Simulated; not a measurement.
# S8CuFeTm4, PBE: a self-consistent calculation at fixed positions

Program: an electronic-structure code (development build), plane waves with its own PAW datasets. The cell is a known structure type with other elements put in, then strained and with its atoms displaced. It was generated, and needn't be a real material.

## Input

Lengths are in Å, energies in eV and positions fractional. Keys for the starting density, mixing and convergence are left out.

```yaml
crystal:
  lattice:
    - [0.00396, 5.253511, 5.212969]
    - [5.237419, 0.025782, 5.191147]
    - [5.268751, 5.263021, -0.005551]
  atoms:
    - { symbol: S, position: [0.612677, 0.624297, 0.60426] }
    - { symbol: S, position: [0.139412, 0.623925, 0.60551] }
    - { symbol: S, position: [0.611637, 0.612298, 0.151885] }
    - { symbol: S, position: [0.608357, 0.16365, 0.621645] }
    - { symbol: S, position: [0.135809, 0.13032, 0.132] }
    - { symbol: S, position: [0.603496, 0.139626, 0.127207] }
    - { symbol: S, position: [0.122504, 0.143954, 0.604308] }
    - { symbol: S, position: [0.12292, 0.617829, 0.125109] }
    - { symbol: Cu, position: [0.748427, 0.745975, 0.756595] }
    - { symbol: Fe, position: [0.006264, 0.995741, 0.008443] }
    - { symbol: Tm, position: [0.368027, 0.375528, 0.370814] }
    - { symbol: Tm, position: [0.86085, 0.374173, 0.377193] }
    - { symbol: Tm, position: [0.375693, 0.367503, 0.869424] }
    - { symbol: Tm, position: [0.361614, 0.878289, 0.390049] }
kpoints:
  mp_grid: { grid: [3, 3, 3], shift: [0.0, 0.0, 0.5] }
magnetization:
  spin_polarized: false
scf:
  occupations: { method: fermi_dirac }
  lower_state_search: "off"
hamiltonian:
  pseudopotentials: { kind: paw }
  xc: pbe
basis:
  ecutwfc: 420
```

## Result

- Free energy: -69981.3782 eV per cell, -4998.6699 eV per atom (its zero depends on the PAW datasets)
- Energy extrapolated to zero smearing: -69980.6428 eV per cell
- Valence electrons: 175
- k-points at the start of the run: 14
- Spin: not polarised

Electrons near each atom are the smooth valence density's integral over a sphere (radii in Å: S 1.32, Cu 1.40, Fe 1.40, Tm 1.40). The spheres may overlap, only waves up to 11 Å⁻¹ are summed, and the values aren't ionic charges.

| Atom | Electrons |
|---|---|
| S 1 | 5.52 |
| S 2 | 5.50 |
| S 3 | 5.50 |
| S 4 | 5.59 |
| S 5 | 5.52 |
| S 6 | 5.46 |
| S 7 | 5.50 |
| S 8 | 5.45 |
| Cu 9 | 18.31 |
| Fe 10 | 15.38 |
| Tm 11 | 21.25 |
| Tm 12 | 21.27 |
| Tm 13 | 21.26 |
| Tm 14 | 21.24 |

Long-wave Fourier components of the smooth valence density, as its integral over the cell times exp(-iG·r), in electrons:

| h k l | d, Å | Re | Im |
|---|---|---|---|
| 0 0 1 | 6.061 | -17.6 | -12.6 |
| 1 1 1 | 6.052 | -17.4 | 11.3 |
| 1 0 0 | 6.047 | -16.0 | -14.2 |
| 0 1 0 | 6.013 | -16.2 | -13.9 |
| 0 1 1 | 5.251 | -2.47 | 0.08 |
| 1 0 1 | 5.245 | -2.17 | -0.65 |
| 1 1 0 | 5.205 | -0.89 | -0.63 |
| 1 1 2 | 3.724 | 28.5 | -6.91 |
| 1 0 -1 | 3.706 | 28.3 | 3.12 |
| 2 1 1 | 3.700 | 28.7 | -3.99 |
| 1 -1 0 | 3.699 | 28.6 | -5.43 |
| 0 1 -1 | 3.689 | 28.4 | 0.06 |
| 1 2 1 | 3.687 | 28.4 | 3.95 |
| 0 1 2 | 3.173 | 36.6 | -33.7 |

This state isn't known to be the ground state.
